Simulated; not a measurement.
# Ce4Cd4Ge4, PBE +U: a self-consistent calculation at fixed positions

Program: an electronic-structure code (development build), plane waves with its own PAW datasets. The cell is a known structure type with other elements put in, at an estimated volume. It was generated, and needn't be a real material.

## Input

Lengths are in Å, energies in eV and positions fractional. Keys for the starting density, mixing and convergence are left out.

```yaml
crystal:
  lattice:
    - [2.30049352, 3.9845691, 0.0]
    - [-2.30049352, 3.9845691, 0.0]
    - [0.0, 0.0, 15.61431853]
  atoms:
    - { symbol: Ce, position: [0.0, 0.0, 0.125] }
    - { symbol: Ce, position: [0.0, 0.0, 0.625] }
    - { symbol: Ce, position: [0.0, 0.0, 0.375] }
    - { symbol: Ce, position: [0.0, 0.0, 0.875] }
    - { symbol: Cd, position: [0.3333, 0.3334, 0.0026] }
    - { symbol: Cd, position: [0.3333, 0.3334, 0.5026] }
    - { symbol: Cd, position: [0.6666, 0.6667, 0.2526] }
    - { symbol: Cd, position: [0.6666, 0.6667, 0.7526] }
    - { symbol: Ge, position: [0.3333, 0.3334, 0.22735] }
    - { symbol: Ge, position: [0.3333, 0.3334, 0.72735] }
    - { symbol: Ge, position: [0.6666, 0.6667, 0.47735] }
    - { symbol: Ge, position: [0.6666, 0.6667, 0.97735] }
kpoints:
  mp_grid: { grid: [5, 5, 2], shift: [0.0, 0.0, 0.0] }
magnetization:
  spin_polarized: true
scf:
  occupations: { method: fermi_dirac, width: 0.0412 }
hamiltonian:
  pseudopotentials: { kind: paw }
  xc: pbe
  hubbard:
    projectors: all-electron-ortho-atomic
    sites: [{ species: Ce, l: f, u_eff: 6.16 }]
basis:
  ecutwfc: 420
```

## Result

- Free energy: -76502.6860 eV per cell, -6375.2238 eV per atom (its zero depends on the PAW datasets)
- Energy extrapolated to zero smearing: -76502.6515 eV per cell
- Valence electrons: 184
- k-points at the start of the run: 18
- Spin: collinear
- Total spin moment of the cell: about 5.5 μB

Electrons near each atom are the smooth valence density's integral over a sphere (radii in Å: Ce 1.40, Cd 1.40, Ge 1.40). The spheres may overlap, only waves up to 11 Å⁻¹ are summed, and the values aren't ionic charges. The spin moments are the program's own, from other spheres that don't overlap.

| Atom | Electrons | Spin moment, μB |
|---|---|---|
| Ce 1 | 9.35 | 1.10 |
| Ce 2 | 9.35 | 1.10 |
| Ce 3 | 9.35 | 1.10 |
| Ce 4 | 9.35 | 1.10 |
| Cd 5 | 18.91 | 0.02 |
| Cd 6 | 18.91 | 0.02 |
| Cd 7 | 18.91 | 0.02 |
| Cd 8 | 18.91 | 0.02 |
| Ge 9 | 12.95 | 0.00 |
| Ge 10 | 12.95 | 0.00 |
| Ge 11 | 12.95 | 0.00 |
| Ge 12 | 12.95 | 0.00 |

Long-wave Fourier components of the smooth valence density, as the integral over the cell of the density times exp(-iG·r), in electrons:

| h k l | d, Å | Re | Im |
|---|---|---|---|
| 0 1 0 | 3.985 | -27.0 | 0.02 |
| 1 0 0 | 3.985 | -27.0 | -0.02 |
| 1 1 0 | 3.985 | -27.0 | 0.00 |
| 0 0 4 | 3.904 | 73.1 | 19.8 |
| 0 1 2 | 3.549 | -12.0 | -16.2 |
| 0 1 -2 | 3.549 | 12.0 | -16.3 |
| 1 0 2 | 3.549 | -12.0 | -16.3 |
| 1 0 -2 | 3.549 | 12.0 | -16.2 |
| 1 1 2 | 3.549 | 12.0 | 16.3 |
| 1 1 -2 | 3.549 | -12.0 | 16.3 |
| 0 1 4 | 2.788 | -56.8 | -8.29 |
| 0 1 -4 | 2.788 | -56.8 | 8.32 |
| 1 0 4 | 2.788 | -56.8 | -8.32 |
| 1 0 -4 | 2.788 | -56.8 | 8.29 |

This state isn't known to be the ground state. An open f shell has many self-consistent states, and a run often ends in a higher one.
